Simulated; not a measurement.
# VF3K, a composed functional: a self-consistent calculation at fixed positions

Program: an electronic-structure code (development build), plane waves with its own PAW datasets. The cell is strained, with displaced atoms. It was generated, and needn't be a real material.

## Input

Lengths are in Å, energies in eV and positions fractional. Keys for the starting density, mixing and convergence are left out.

```yaml
crystal:
  lattice:
    - [4.09668, 0.049762, 0.013949]
    - [0.049762, 4.168536, -0.011608]
    - [0.013949, -0.011608, 4.262592]
  atoms:
    - { symbol: V, position: [0.507632, 0.524809, 0.512229], spin: 2.0 }
    - { symbol: F, position: [0.5093, 0.473148, 0.998902] }
    - { symbol: F, position: [0.966211, 0.532079, 0.542846] }
    - { symbol: F, position: [0.483223, 0.975266, 0.515776] }
    - { symbol: K, position: [0.022915, 0.020519, 0.003163] }
kpoints:
  mp_grid: { grid: [3, 3, 3], shift: [0, 0, 0] }
magnetization:
  spin_polarized: true
scf:
  occupations: { method: gaussian, width: 0.0201 }
hamiltonian:
  pseudopotentials: { kind: paw }
  xc:
    exchange: pbe
    correlation: pbe
    exx: [{ coeff: 0.241, omega: 0.506 }, { coeff: 0.057 }]
basis:
  ecutwfc: 420
```

## Result

The hybrid ran on the mesh above. Its free energy and density were then corrected to a 5×4×4 mesh, by adding the change that a PBE run showed between the two meshes.

- Free energy: -6880.2524 eV per cell, -1376.0505 eV per atom (its zero depends on the PAW datasets)
- Valence electrons: 43
- k-points at the start of the run: 14
- Spin: collinear
- Total spin moment of the cell: about 3.0 μB

Electrons near each atom are the smooth valence density's integral over a sphere (radii in Å: V 1.40, F 0.96, K 1.40). The spheres may overlap, only waves up to 11 Å⁻¹ are summed, and the values aren't ionic charges. The spin moments are the program's own, from other spheres that don't overlap.

| Atom | Electrons | Spin moment, μB |
|---|---|---|
| V 1 | 12.53 | 2.08 |
| F 2 | 6.76 | 0.02 |
| F 3 | 6.80 | 0.03 |
| F 4 | 6.79 | 0.03 |
| K 5 | 7.82 | 0.00 |

Long-wave Fourier components of the smooth valence density, as its integral over the cell times exp(-iG·r), in electrons:

| h k l | d, Å | Re | Im |
|---|---|---|---|
| 0 0 1 | 4.263 | -9.65 | 3.01 |
| 0 1 0 | 4.168 | -9.69 | 1.91 |
| 1 0 0 | 4.096 | -10.0 | 0.59 |
| 0 1 -1 | 2.988 | 8.05 | -3.15 |
| 0 1 1 | 2.972 | 7.03 | -6.47 |
| 1 0 1 | 2.963 | 7.70 | -1.22 |
| 1 1 0 | 2.957 | 7.59 | -3.92 |
| 1 0 -1 | 2.943 | 8.24 | -1.46 |
| 1 -1 0 | 2.887 | 7.90 | -2.34 |
| 1 1 1 | 2.431 | 11.2 | 0.97 |
| 1 1 -1 | 2.429 | 10.7 | 3.47 |
| 1 -1 1 | 2.400 | 11.0 | -1.43 |
| 1 -1 -1 | 2.381 | 10.0 | 0.85 |
| 0 0 2 | 2.131 | 21.7 | -4.07 |

This state isn't known to be the ground state.
